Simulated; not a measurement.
# B2C4N2, r2SCAN: a self-consistent calculation at fixed positions

Program: an electronic-structure code (development build), plane waves with its own PAW datasets. The cell is a known structure type with other elements put in, at an estimated volume, with no exact symmetry. It was generated, and needn't be a real material.

## Input

Lengths are in Å, energies in eV and positions fractional. Keys for the starting density, mixing and convergence are left out.

```yaml
crystal:
  lattice:
    - [2.53820138, -0.00035731, -0.00141341]
    - [-0.0007077, 5.02885447, -0.00542105]
    - [-0.0020053, -0.00388491, 3.60897088]
  atoms:
    - { symbol: B, position: [0.489622, 0.001417, 0.102748] }
    - { symbol: B, position: [0.470031, 0.503306, 0.136159] }
    - { symbol: C, position: [0.98614, 0.994869, 0.862277] }
    - { symbol: C, position: [0.991119, 0.485468, 0.866357] }
    - { symbol: C, position: [0.004234, 0.246923, 0.636108] }
    - { symbol: C, position: [0.987389, 0.752441, 0.623813] }
    - { symbol: "N", position: [0.492888, 0.244667, 0.362725] }
    - { symbol: "N", position: [0.505971, 0.760609, 0.378911] }
kpoints:
  mp_grid: { grid: [7, 4, 5], shift: [0.5, 0.0, 0.0] }
magnetization:
  spin_polarized: false
scf:
  occupations: { method: fermi_dirac }
  lower_state_search: "off"
hamiltonian:
  pseudopotentials: { kind: paw }
  xc: r2scan
basis:
  ecutwfc: 500
```

## Result

- Free energy: -2090.0536 eV per cell, -261.2567 eV per atom (its zero depends on the PAW datasets)
- Energy extrapolated to zero smearing: -2090.0536 eV per cell
- Valence electrons: 32
- k-points at the start of the run: 71
- Spin: not polarised

Electrons near each atom are the smooth valence density's integral over a sphere (radii in Å: B 1.15, C 1.06, N 1.02). The spheres may overlap, only waves up to 11 Å⁻¹ are summed, and the values aren't ionic charges.

| Atom | Electrons |
|---|---|
| B 1 | 4.49 |
| B 2 | 4.30 |
| C 3 | 4.92 |
| C 4 | 4.73 |
| C 5 | 4.57 |
| C 6 | 4.58 |
| N 7 | 5.42 |
| N 8 | 5.48 |

Long-wave Fourier components of the smooth valence density, as the integral over the cell of the density times exp(-iG·r), in electrons:

| h k l | d, Å | Re | Im |
|---|---|---|---|
| 0 1 0 | 5.029 | 0.56 | -0.19 |
| 0 0 1 | 3.609 | -2.34 | 0.31 |
| 0 1 -1 | 2.935 | -0.11 | -0.50 |
| 0 1 1 | 2.929 | -0.15 | -0.36 |
| 1 0 0 | 2.538 | -0.23 | 0.10 |
| 0 2 0 | 2.514 | -2.98 | 0.62 |
| 1 -1 0 | 2.266 | 0.17 | 0.26 |
| 1 1 0 | 2.266 | -0.54 | 0.05 |
| 1 0 -1 | 2.077 | 2.65 | -8.31 |
| 1 0 1 | 2.075 | 1.99 | 8.25 |
| 0 2 -1 | 2.065 | 7.91 | -2.53 |
| 0 2 1 | 2.061 | 7.52 | 2.77 |
| 1 1 -1 | 1.921 | -0.03 | -0.08 |
| 1 -1 -1 | 1.919 | 0.06 | -0.10 |

This state isn't known to be the ground state.
